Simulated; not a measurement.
# Pa2Na6F16, r2SCAN: a self-consistent calculation at fixed positions

Program: an electronic-structure code (development build), plane waves with its own PAW datasets. The cell is strained, with displaced atoms. It was generated, and needn't be a real material.

## Input

Lengths are in Å, energies in eV and positions fractional. Keys for the starting density, mixing and convergence are left out.

```yaml
crystal:
  lattice:
    - [-2.771324, 8.422251, 5.912042]
    - [5.485745, 0.009666, -0.043013]
    - [2.790656, 2.559622, -5.530127]
  atoms:
    - { symbol: Pa, position: [0.993764, 0.989472, 0.012365] }
    - { symbol: Pa, position: [0.517612, 0.945145, 0.527969] }
    - { symbol: Na, position: [0.377772, 0.229088, 0.891832] }
    - { symbol: Na, position: [0.877476, 0.248996, 0.372896] }
    - { symbol: Na, position: [0.133956, 0.748646, 0.630781] }
    - { symbol: Na, position: [0.64276, 0.75276, 0.163582] }
    - { symbol: F, position: [0.160188, 0.323277, 0.925482] }
    - { symbol: F, position: [0.668183, 0.340179, 0.470472] }
    - { symbol: F, position: [0.175432, 0.881801, 0.930145] }
    - { symbol: F, position: [0.663925, 0.855485, 0.429587] }
    - { symbol: F, position: [0.440904, 0.823877, 0.241038] }
    - { symbol: F, position: [0.934697, 0.856393, 0.673557] }
    - { symbol: F, position: [0.429072, 0.341955, 0.203189] }
    - { symbol: F, position: [0.946258, 0.348632, 0.700968] }
    - { symbol: F, position: [0.341314, 0.167565, 0.512697] }
    - { symbol: F, position: [0.84232, 0.13779, 0.075386] }
    - { symbol: F, position: [0.322111, 0.674162, 0.57314] }
    - { symbol: F, position: [0.805723, 0.660998, 0.014347] }
    - { symbol: F, position: [0.050403, 0.663021, 0.265075] }
    - { symbol: F, position: [0.526958, 0.54723, 0.811485] }
    - { symbol: F, position: [0.079384, 0.142247, 0.275955] }
    - { symbol: F, position: [0.560156, 0.145532, 0.746462] }
    - { symbol: Na, position: [0.236113, 0.497608, 0.260382] }
    - { symbol: Na, position: [0.770642, 0.535097, 0.768074] }
kpoints:
  mp_grid: { grid: [2, 4, 3], shift: [0.5, 0.5, 0.5] }
magnetization:
  spin_polarized: false
scf:
  occupations: { method: fermi_dirac }
  lower_state_search: "off"
hamiltonian:
  pseudopotentials: { kind: paw }
  xc: r2scan
basis:
  ecutwfc: 500
```

## Result

- Free energy: -49238.4591 eV per cell, -2051.6025 eV per atom (its zero depends on the PAW datasets)
- Energy extrapolated to zero smearing: -49238.4586 eV per cell
- Valence electrons: 192
- k-points at the start of the run: 12
- Spin: not polarised

Electrons near each atom are the smooth valence density's integral over a sphere (radii in Å: Pa 1.40, Na 1.40, F 0.96). The spheres may overlap, only waves up to 11 Å⁻¹ are summed, and the values aren't ionic charges.

| Atom | Electrons |
|---|---|
| Pa 1 | 9.79 |
| Pa 2 | 9.72 |
| Na 3 | 8.42 |
| Na 4 | 8.28 |
| Na 5 | 8.28 |
| Na 6 | 8.37 |
| F 7 | 6.74 |
| F 8 | 6.75 |
| F 9 | 6.72 |
| F 10 | 6.81 |
| F 11 | 6.75 |
| F 12 | 6.72 |
| F 13 | 6.70 |
| F 14 | 6.74 |
| F 15 | 6.72 |
| F 16 | 6.77 |
| F 17 | 6.75 |
| F 18 | 6.76 |
| F 19 | 6.83 |
| F 20 | 6.76 |
| F 21 | 6.77 |
| F 22 | 6.77 |
| Na 23 | 8.37 |
| Na 24 | 8.59 |

Long-wave Fourier components of the smooth valence density, as its integral over the cell times exp(-iG·r), in electrons:

| h k l | d, Å | Re | Im |
|---|---|---|---|
| 1 0 0 | 10.123 | 0.93 | -0.22 |
| 0 0 1 | 5.978 | -3.03 | -0.23 |
| 1 0 -1 | 5.594 | 18.8 | -0.38 |
| 2 0 0 | 5.062 | 9.96 | 1.12 |
| 1 -1 -1 | 4.956 | 3.51 | -1.76 |
| 0 1 0 | 4.895 | 3.11 | 1.05 |
| 1 0 1 | 4.794 | 12.5 | -1.46 |
| 0 1 1 | 4.783 | -1.10 | -7.08 |
| 1 -1 0 | 4.740 | 5.83 | -0.13 |
| 2 0 -1 | 4.246 | 0.73 | 0.60 |
| 2 -1 -1 | 4.180 | 1.79 | -1.55 |
| 1 1 0 | 4.135 | -0.56 | 0.00 |
| 1 1 1 | 3.886 | -2.06 | 0.93 |
| 2 -1 0 | 3.869 | -2.00 | 2.57 |

This state isn't known to be the ground state.
